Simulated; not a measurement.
# Zn2Sn2, r2SCAN: a self-consistent calculation at fixed positions

Program: an electronic-structure code (development build), plane waves with its own PAW datasets. The cell is a known structure type with other elements put in, then strained and with its atoms displaced. It was generated, and needn't be a real material.

## Input

Lengths are in Å, energies in eV and positions fractional. Keys for the starting density, mixing and convergence are left out.

```yaml
crystal:
  lattice:
    - [2.138554, 3.729498, -0.005169]
    - [-2.178342, 3.752469, -0.049919]
    - [0.057278, -0.040709, 5.562178]
  atoms:
    - { symbol: Zn, position: [0.97935, 0.985212, 0.000791] }
    - { symbol: Zn, position: [0.040779, 0.996587, 0.49308] }
    - { symbol: Sn, position: [0.326188, 0.304883, 0.258881] }
    - { symbol: Sn, position: [0.670496, 0.65731, 0.748757] }
kpoints:
  mp_grid: { grid: [5, 5, 3], shift: [0.5, 0.0, 0.0] }
magnetization:
  spin_polarized: false
scf:
  occupations: { method: fermi_dirac }
  lower_state_search: "off"
hamiltonian:
  pseudopotentials: { kind: paw }
  xc: r2scan
basis:
  ecutwfc: 500
```

## Result

- Free energy: -18727.9405 eV per cell, -4681.9851 eV per atom (its zero depends on the PAW datasets)
- Energy extrapolated to zero smearing: -18727.9102 eV per cell
- Valence electrons: 52
- k-points at the start of the run: 38
- Spin: not polarised

Electrons near each atom are the smooth valence density's integral over a sphere (radii in Å: Zn 1.40, Sn 1.40). The spheres may overlap, only waves up to 11 Å⁻¹ are summed, and the values aren't ionic charges.

| Atom | Electrons |
|---|---|
| Zn 1 | 11.24 |
| Zn 2 | 11.31 |
| Sn 3 | 12.19 |
| Sn 4 | 12.17 |

Long-wave Fourier components of the smooth valence density, as its integral over the cell times exp(-iG·r), in electrons:

| h k l | d, Å | Re | Im |
|---|---|---|---|
| 0 0 1 | 5.561 | -0.73 | -0.50 |
| 0 1 0 | 3.755 | 10.2 | 0.04 |
| 1 1 0 | 3.740 | 7.25 | -1.55 |
| 1 0 0 | 3.722 | 9.34 | -1.26 |
| 0 1 -1 | 3.149 | 15.2 | 3.23 |
| 1 1 -1 | 3.125 | -13.1 | 2.31 |
| 1 0 1 | 3.108 | -14.4 | 3.11 |
| 1 1 1 | 3.083 | 13.7 | 4.95 |
| 1 0 -1 | 3.078 | 15.2 | 4.20 |
| 0 1 1 | 3.076 | -14.6 | -1.18 |
| 0 0 2 | 2.780 | 0.95 | 1.35 |
| 0 1 -2 | 2.262 | 18.6 | 1.03 |
| 1 1 -2 | 2.247 | 20.8 | 0.76 |
| 1 0 2 | 2.239 | 20.1 | -0.55 |

This state isn't known to be the ground state.
